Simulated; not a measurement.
# W4Hf2, a composed functional: a self-consistent calculation at fixed positions

Program: an electronic-structure code (development build), plane waves with its own PAW datasets. The cell matches entry 1537906 of the Crystallography Open Database, at 1.000 times its volume per atom.

## Input

Lengths are in Å, energies in eV and positions fractional. Keys for the starting density, mixing and convergence are left out.

```yaml
crystal:
  lattice:
    - [0.0, 3.785416, 3.785416]
    - [3.785416, 0.0, 3.785416]
    - [3.785416, 3.785416, 0.0]
  atoms:
    - { symbol: W, position: [0.625, 0.625, 0.625] }
    - { symbol: W, position: [0.125, 0.625, 0.625] }
    - { symbol: W, position: [0.625, 0.625, 0.125] }
    - { symbol: W, position: [0.625, 0.125, 0.625] }
    - { symbol: Hf, position: [0.0, 0.0, 0.0] }
    - { symbol: Hf, position: [0.25, 0.25, 0.25] }
kpoints:
  mp_grid: { grid: [4, 4, 4], shift: [0.0, 0.0, 0.0] }
magnetization:
  spin_polarized: false
scf:
  occupations: { method: fermi_dirac }
  lower_state_search: "off"
hamiltonian:
  pseudopotentials: { kind: paw }
  xc: { exchange: r2scan, correlation: pbe }
basis:
  ecutwfc: 500
```

## Result

- Free energy: -73043.4414 eV per cell, -12173.9069 eV per atom (its zero depends on the PAW datasets)
- Energy extrapolated to zero smearing: -73043.4226 eV per cell
- Valence electrons: 108
- k-points at the start of the run: 8
- Spin: not polarised

Electrons near each atom are the smooth valence density's integral over a sphere (radii in Å: W 1.40, Hf 1.40). The spheres may overlap, only waves up to 11 Å⁻¹ are summed, and the values aren't ionic charges.

| Atom | Electrons |
|---|---|
| W 1 | 12.70 |
| W 2 | 12.70 |
| W 3 | 12.70 |
| W 4 | 12.70 |
| Hf 5 | 23.88 |
| Hf 6 | 23.88 |

Long-wave Fourier components of the smooth valence density, as its integral over the cell times exp(-iG·r), in electrons:

| h k l | d, Å | Re | Im |
|---|---|---|---|
| 0 0 1 | 4.371 | 6.71 | -6.71 |
| 0 1 0 | 4.371 | 6.71 | -6.71 |
| 1 0 0 | 4.371 | 6.71 | -6.71 |
| 1 1 1 | 4.371 | 6.71 | 6.71 |
| 0 1 -1 | 2.677 | 32.0 | 0.00 |
| 1 0 -1 | 2.677 | 32.0 | 0.00 |
| 1 1 2 | 2.677 | 32.0 | 0.00 |
| 1 2 1 | 2.677 | 32.0 | 0.00 |
| 1 -1 0 | 2.677 | 32.0 | 0.00 |
| 2 1 1 | 2.677 | 32.0 | 0.00 |
| 0 1 2 | 2.283 | 20.9 | 20.9 |
| 0 2 1 | 2.283 | 20.9 | 20.9 |
| 1 0 2 | 2.283 | 20.9 | 20.9 |
| 1 1 -1 | 2.283 | 20.9 | -20.9 |

This state isn't known to be the ground state.
